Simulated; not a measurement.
# Pt6Sb2P2, PBE: a self-consistent calculation at fixed positions

Program: an electronic-structure code (development build), plane waves with its own PAW datasets. The cell is a known structure type with other elements put in, then strained and with its atoms displaced. It was generated, and needn't be a real material.

## Input

Lengths are in Å, energies in eV and positions fractional. Keys for the starting density, mixing and convergence are left out.

```yaml
crystal:
  lattice:
    - [5.570797, -0.007815, 0.108144]
    - [-0.007815, 5.773621, 0.013473]
    - [0.102051, 0.012714, 5.335294]
  atoms:
    - { symbol: Pt, position: [0.013968, 0.521831, 0.125789] }
    - { symbol: Pt, position: [0.512077, 0.016716, 0.865068] }
    - { symbol: Pt, position: [0.227099, 0.257803, 0.48266] }
    - { symbol: Pt, position: [0.236255, 0.77573, 0.506555] }
    - { symbol: Pt, position: [0.753224, 0.75315, 0.49244] }
    - { symbol: Pt, position: [0.740011, 0.242893, 0.514936] }
    - { symbol: Sb, position: [0.018844, 0.001225, 0.008193] }
    - { symbol: Sb, position: [0.467683, 0.485514, 0.006739] }
    - { symbol: P, position: [0.991828, 0.490014, 0.720555] }
    - { symbol: P, position: [0.512304, 0.992802, 0.291119] }
kpoints:
  mp_grid: { grid: [3, 3, 4], shift: [0.5, 0.5, 0.5] }
magnetization:
  spin_polarized: false
scf:
  occupations: { method: gaussian, width: 0.1652 }
  lower_state_search: "off"
hamiltonian:
  pseudopotentials: { kind: paw }
  xc: pbe
basis:
  ecutwfc: 420
```

## Result

- Free energy: -89619.8549 eV per cell, -8961.9855 eV per atom (its zero depends on the PAW datasets)
- Energy extrapolated to zero smearing: -89619.8113 eV per cell
- Valence electrons: 148
- k-points at the start of the run: 18
- Spin: not polarised

Electrons near each atom are the smooth valence density's integral over a sphere (radii in Å: Pt 1.40, Sb 1.40, P 1.39). The spheres may overlap, only waves up to 11 Å⁻¹ are summed, and the values aren't ionic charges.

| Atom | Electrons |
|---|---|
| Pt 1 | 17.28 |
| Pt 2 | 17.18 |
| Pt 3 | 17.23 |
| Pt 4 | 17.21 |
| Pt 5 | 17.23 |
| Pt 6 | 17.27 |
| Sb 7 | 12.91 |
| Sb 8 | 12.95 |
| P 9 | 5.65 |
| P 10 | 5.66 |

Long-wave Fourier components of the smooth valence density, as its integral over the cell times exp(-iG·r), in electrons:

| h k l | d, Å | Re | Im |
|---|---|---|---|
| 0 1 0 | 5.774 | 2.86 | -0.97 |
| 1 0 0 | 5.568 | 3.03 | -3.48 |
| 0 0 1 | 5.332 | -16.8 | -0.81 |
| 1 -1 0 | 4.014 | -10.7 | -1.61 |
| 1 1 0 | 4.002 | -10.7 | 6.61 |
| 1 0 1 | 3.927 | -4.75 | -18.1 |
| 0 1 1 | 3.927 | -0.52 | 13.3 |
| 0 1 -1 | 3.908 | -5.47 | -14.6 |
| 1 0 -1 | 3.779 | 1.53 | 10.4 |
| 1 1 1 | 3.249 | 3.87 | 7.01 |
| 1 -1 1 | 3.245 | 3.78 | -4.59 |
| 1 -1 -1 | 3.170 | 2.79 | 4.76 |
| 1 1 -1 | 3.154 | 2.90 | 3.02 |
| 0 2 0 | 2.887 | -0.92 | 0.58 |

This state isn't known to be the ground state.
